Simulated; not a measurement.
# Sn6Ce10, PBEsol: a self-consistent calculation at fixed positions

Program: an electronic-structure code (development build), plane waves with its own PAW datasets. The cell matches entry 1524381 of the Crystallography Open Database, at 1.035 times its volume per atom.

## Input

Lengths are in Å, energies in eV and positions fractional. Keys for the starting density, mixing and convergence are left out.

```yaml
crystal:
  lattice:
    - [-6.36862069, 6.36862069, 3.12285475]
    - [6.36862069, -6.36862069, 3.12285475]
    - [6.36862069, 6.36862069, -3.12285475]
  atoms:
    - { symbol: Sn, position: [0.25, 0.25, 0.0], spin: 0.0 }
    - { symbol: Sn, position: [0.75, 0.75, 0.0], spin: 0.0 }
    - { symbol: Ce, position: [0.215, 0.085, 0.3], spin: 1.0 }
    - { symbol: Ce, position: [0.085, 0.785, 0.87], spin: 1.0 }
    - { symbol: Ce, position: [0.785, 0.915, 0.7], spin: 1.0 }
    - { symbol: Ce, position: [0.915, 0.215, 0.13], spin: 1.0 }
    - { symbol: Ce, position: [0.285, 0.585, 0.87], spin: 1.0 }
    - { symbol: Ce, position: [0.415, 0.285, 0.7], spin: -1.0 }
    - { symbol: Ce, position: [0.715, 0.415, 0.13], spin: -1.0 }
    - { symbol: Ce, position: [0.585, 0.715, 0.3], spin: -1.0 }
    - { symbol: Ce, position: [0.75, 0.25, 0.5], spin: -1.0 }
    - { symbol: Ce, position: [0.25, 0.75, 0.5], spin: -1.0 }
    - { symbol: Sn, position: [0.66, 0.16, 0.82], spin: 0.0 }
    - { symbol: Sn, position: [0.16, 0.34, 0.5], spin: 0.0 }
    - { symbol: Sn, position: [0.34, 0.84, 0.18], spin: 0.0 }
    - { symbol: Sn, position: [0.84, 0.66, 0.5], spin: 0.0 }
kpoints:
  mp_grid: { grid: [3, 3, 2], shift: [0.0, 0.0, 0.0] }
magnetization:
  spin_polarized: true
scf:
  occupations: { method: methfessel_paxton, width: 0.0252 }
hamiltonian:
  pseudopotentials: { kind: paw }
  xc: pbesol
basis:
  ecutwfc: 420
```

## Result

- Free energy: -100553.5190 eV per cell, -6284.5949 eV per atom (its zero depends on the PAW datasets)
- Energy extrapolated to zero smearing: -100553.5190 eV per cell
- Valence electrons: 204
- k-points at the start of the run: 10
- Spin: collinear

Electrons near each atom are the smooth valence density's integral over a sphere (radii in Å: Sn 1.40, Ce 1.40). The spheres may overlap, only waves up to 11 Å⁻¹ are summed, and the values aren't ionic charges. The spin moments are the program's own, from other spheres that don't overlap.

| Atom | Electrons | Spin moment, μB |
|---|---|---|
| Sn 1 | 12.38 | 0.02 |
| Sn 2 | 12.38 | 0.02 |
| Ce 3 | 9.29 | -1.19 |
| Ce 4 | 9.29 | -1.19 |
| Ce 5 | 9.29 | -1.19 |
| Ce 6 | 9.29 | -1.19 |
| Ce 7 | 9.29 | -1.19 |
| Ce 8 | 9.29 | -1.19 |
| Ce 9 | 9.29 | -1.19 |
| Ce 10 | 9.29 | -1.19 |
| Ce 11 | 9.41 | -1.03 |
| Ce 12 | 9.41 | -1.03 |
| Sn 13 | 12.32 | 0.04 |
| Sn 14 | 12.32 | 0.04 |
| Sn 15 | 12.32 | 0.04 |
| Sn 16 | 12.32 | 0.04 |

Long-wave Fourier components of the smooth valence density, as its integral over the cell times exp(-iG·r), in electrons:

| h k l | d, Å | Re | Im |
|---|---|---|---|
| 0 0 1 | 9.007 | 5.78 | 0.00 |
| 1 -1 0 | 9.007 | 5.78 | 0.00 |
| 1 -1 1 | 6.369 | 6.63 | 0.00 |
| 1 -1 -1 | 6.369 | 6.63 | 0.00 |
| 0 0 2 | 4.503 | 18.3 | 0.00 |
| 2 -2 0 | 4.503 | 18.3 | 0.00 |
| 0 1 1 | 4.209 | 13.9 | 0.00 |
| 0 1 -2 | 4.209 | -13.8 | 0.00 |
| 1 0 1 | 4.209 | -13.9 | 0.00 |
| 1 0 -2 | 4.209 | 13.8 | 0.00 |
| 1 -2 0 | 4.209 | -13.8 | 0.00 |
| 1 -2 1 | 4.209 | 13.9 | 0.00 |
| 2 -1 0 | 4.209 | 13.8 | 0.00 |
| 2 -1 -1 | 4.209 | -13.9 | 0.00 |

This state isn't known to be the ground state. An open f shell has many self-consistent states, and a run often ends in a higher one.
